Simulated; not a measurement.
# SmP, B3LYP: a self-consistent calculation at fixed positions

Program: an electronic-structure code (development build), plane waves with its own PAW datasets. The cell is a known structure type with other elements put in, at an estimated volume. It was generated, and needn't be a real material.

## Input

Lengths are in Å, energies in eV and positions fractional. Keys for the starting density, mixing and convergence are left out.

```yaml
crystal:
  lattice:
    - [0.0, 2.883825, 2.883825]
    - [2.883825, 0.0, 2.883825]
    - [2.883825, 2.883825, 0.0]
  atoms:
    - { symbol: Sm, position: [0.0, 0.0, 0.0] }
    - { symbol: P, position: [0.5, 0.5, 0.5] }
kpoints:
  mp_grid: { grid: [3, 3, 3], shift: [0, 0, 0] }
magnetization:
  spin_polarized: false
scf:
  occupations: { method: fermi_dirac }
hamiltonian:
  pseudopotentials: { kind: paw }
  xc: b3lyp
basis:
  ecutwfc: 420
```

## Result

The hybrid ran on the mesh above. Its free energy and density were then corrected to a 5×5×5 mesh, by adding the change that a BLYP run showed between the two meshes.

- Free energy: -9015.8347 eV per cell, -4507.9173 eV per atom (its zero depends on the PAW datasets)
- Valence electrons: 21
- Spin: not polarised

Electrons near each atom are the smooth valence density's integral over a sphere (radii in Å: Sm 1.40, P 1.39). The spheres may overlap, only waves up to 11 Å⁻¹ are summed, and the values aren't ionic charges.

| Atom | Electrons |
|---|---|
| Sm 1 | 13.70 |
| P 2 | 4.65 |

Long-wave Fourier components of the smooth valence density, as its integral over the cell times exp(-iG·r), in electrons:

| h k l | d, Å | Re | Im |
|---|---|---|---|
| 0 0 1 | 3.330 | 7.22 | 0.00 |
| 0 1 0 | 3.330 | 7.20 | 0.00 |
| 1 0 0 | 3.330 | 7.20 | 0.00 |
| 1 1 1 | 3.330 | 7.22 | 0.00 |
| 0 1 1 | 2.884 | 10.1 | 0.00 |
| 1 0 1 | 2.884 | 10.1 | 0.00 |
| 1 1 0 | 2.884 | 10.0 | 0.00 |
| 0 1 -1 | 2.039 | 5.62 | 0.00 |
| 1 0 -1 | 2.039 | 5.62 | 0.00 |
| 1 1 2 | 2.039 | 5.62 | 0.00 |
| 1 2 1 | 2.039 | 5.62 | 0.00 |
| 1 -1 0 | 2.039 | 5.67 | 0.00 |
| 2 1 1 | 2.039 | 5.62 | 0.00 |
| 0 1 2 | 1.739 | 3.94 | 0.00 |

A later search on this cell and these settings reached a lower state, so the state above isn't the ground state.
